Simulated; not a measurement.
# SrFeO3, a composed functional: a self-consistent calculation at fixed positions

Program: an electronic-structure code (development build), plane waves with its own PAW datasets. The cell is a known structure type with other elements put in, at an estimated volume. It was generated, and needn't be a real material.

## Input

Lengths are in Å, energies in eV and positions fractional. Keys for the starting density, mixing and convergence are left out.

```yaml
crystal:
  lattice:
    - [3.754982, 0.0, 0.0]
    - [0.0, 3.754982, 0.0]
    - [0.0, 0.0, 3.754982]
  atoms:
    - { symbol: Sr, position: [0.0, 0.0, 0.0], spin: 0.0 }
    - { symbol: Fe, position: [0.5, 0.5, 0.5], spin: 4.0 }
    - { symbol: O, position: [0.0, 0.5, 0.5], spin: 0.0 }
    - { symbol: O, position: [0.5, 0.0, 0.5], spin: 0.0 }
    - { symbol: O, position: [0.5, 0.5, 0.0], spin: 0.0 }
kpoints:
  mp_grid: { grid: [3, 3, 3], shift: [0, 0, 0] }
magnetization:
  spin_polarized: true
scf:
  occupations: { method: fermi_dirac }
hamiltonian:
  pseudopotentials: { kind: paw }
  xc: { exchange: pbe, correlation: pbe, exx: { coeff: 0.16 } }
basis:
  ecutwfc: 420
```

## Result

The hybrid ran on the mesh above. Its free energy and density were then corrected to a 5×5×5 mesh, by adding the change that a PBE run showed between the two meshes.

- Free energy: -9729.7292 eV per cell, -1945.9458 eV per atom (its zero depends on the PAW datasets)
- Valence electrons: 44
- Spin: collinear
- Total spin moment of the cell: about 3.7 μB

Electrons near each atom are the smooth valence density's integral over a sphere (radii in Å: Sr 1.40, Fe 1.40, O 0.95). The spheres may overlap, only waves up to 11 Å⁻¹ are summed, and the values aren't ionic charges. The spin moments are the program's own, from other spheres that don't overlap.

| Atom | Electrons | Spin moment, μB |
|---|---|---|
| Sr 1 | 8.13 | 0.01 |
| Fe 2 | 17.06 | 3.27 |
| O 3 | 5.76 | 0.10 |
| O 4 | 5.76 | 0.10 |
| O 5 | 5.76 | 0.10 |

Long-wave Fourier components of the smooth valence density, as its integral over the cell times exp(-iG·r), in electrons:

| h k l | d, Å | Re | Im |
|---|---|---|---|
| 0 0 1 | 3.755 | -11.5 | 0.00 |
| 0 1 0 | 3.755 | -11.5 | 0.00 |
| 1 0 0 | 3.755 | -11.5 | 0.00 |
| 0 1 1 | 2.655 | 10.1 | 0.00 |
| 0 1 -1 | 2.655 | 10.1 | 0.00 |
| 1 0 1 | 2.655 | 10.1 | 0.00 |
| 1 0 -1 | 2.655 | 10.1 | 0.00 |
| 1 1 0 | 2.655 | 10.1 | 0.00 |
| 1 -1 0 | 2.655 | 10.1 | 0.00 |
| 1 1 1 | 2.168 | 3.99 | 0.00 |
| 1 1 -1 | 2.168 | 3.99 | 0.00 |
| 1 -1 1 | 2.168 | 3.99 | 0.00 |
| 1 -1 -1 | 2.168 | 3.99 | 0.00 |
| 0 0 2 | 1.877 | 18.0 | 0.00 |

This state isn't known to be the ground state.
